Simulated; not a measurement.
# Co2La2Ge2, r2SCAN: a self-consistent calculation at fixed positions

Program: an electronic-structure code (development build), plane waves with its own PAW datasets. The cell is strained, with displaced atoms. It was generated, and needn't be a real material.

## Input

Lengths are in Å, energies in eV and positions fractional. Keys for the starting density, mixing and convergence are left out.

```yaml
crystal:
  lattice:
    - [4.172794, 0.060433, -0.014383]
    - [0.060433, 4.114502, 0.011731]
    - [-0.024102, 0.019659, 6.886356]
  atoms:
    - { symbol: Co, position: [0.000913, 0.989512, 0.997523] }
    - { symbol: Co, position: [0.500779, 0.514985, 0.005769] }
    - { symbol: La, position: [0.012016, 0.481452, 0.321795] }
    - { symbol: La, position: [0.501664, 0.999014, 0.668059] }
    - { symbol: Ge, position: [0.011149, 0.484944, 0.827234] }
    - { symbol: Ge, position: [0.482107, 0.011888, 0.169245] }
kpoints:
  mp_grid: { grid: [4, 5, 3], shift: [0.5, 0.5, 0.0] }
magnetization:
  spin_polarized: false
scf:
  occupations: { method: fermi_dirac, width: 0.105 }
  lower_state_search: "off"
hamiltonian:
  pseudopotentials: { kind: paw }
  xc: r2scan
basis:
  ecutwfc: 500
```

## Result

- Free energy: -31401.2900 eV per cell, -5233.5483 eV per atom (its zero depends on the PAW datasets)
- Energy extrapolated to zero smearing: -31401.1960 eV per cell
- Valence electrons: 84
- k-points at the start of the run: 30
- Spin: not polarised

Electrons near each atom are the smooth valence density's integral over a sphere (radii in Å: Co 1.39, La 1.40, Ge 1.40). The spheres may overlap, only waves up to 11 Å⁻¹ are summed, and the values aren't ionic charges.

| Atom | Electrons |
|---|---|
| Co 1 | 16.94 |
| Co 2 | 16.93 |
| La 3 | 8.32 |
| La 4 | 8.31 |
| Ge 5 | 13.32 |
| Ge 6 | 13.37 |

Long-wave Fourier components of the smooth valence density, as the integral over the cell of the density times exp(-iG·r), in electrons:

| h k l | d, Å | Re | Im |
|---|---|---|---|
| 0 0 1 | 6.886 | 36.1 | -0.46 |
| 1 0 0 | 4.171 | 0.04 | -2.51 |
| 0 1 0 | 4.113 | 0.08 | -0.30 |
| 1 0 -1 | 3.579 | 0.91 | -11.0 |
| 1 0 1 | 3.557 | -0.68 | 9.41 |
| 0 1 1 | 3.540 | -0.40 | -7.23 |
| 0 1 -1 | 3.522 | 0.30 | 10.4 |
| 0 0 2 | 3.443 | 9.47 | -1.19 |
| 1 1 0 | 2.973 | -2.02 | -1.24 |
| 1 -1 0 | 2.887 | -1.29 | 0.76 |
| 1 1 -1 | 2.730 | 18.7 | -0.45 |
| 1 1 1 | 2.728 | 18.1 | -0.94 |
| 1 -1 -1 | 2.671 | 20.4 | 0.13 |
| 1 0 -2 | 2.665 | -0.53 | -20.3 |

This state isn't known to be the ground state. Spin polarisation was switched off, and a magnetic state may lie much lower.
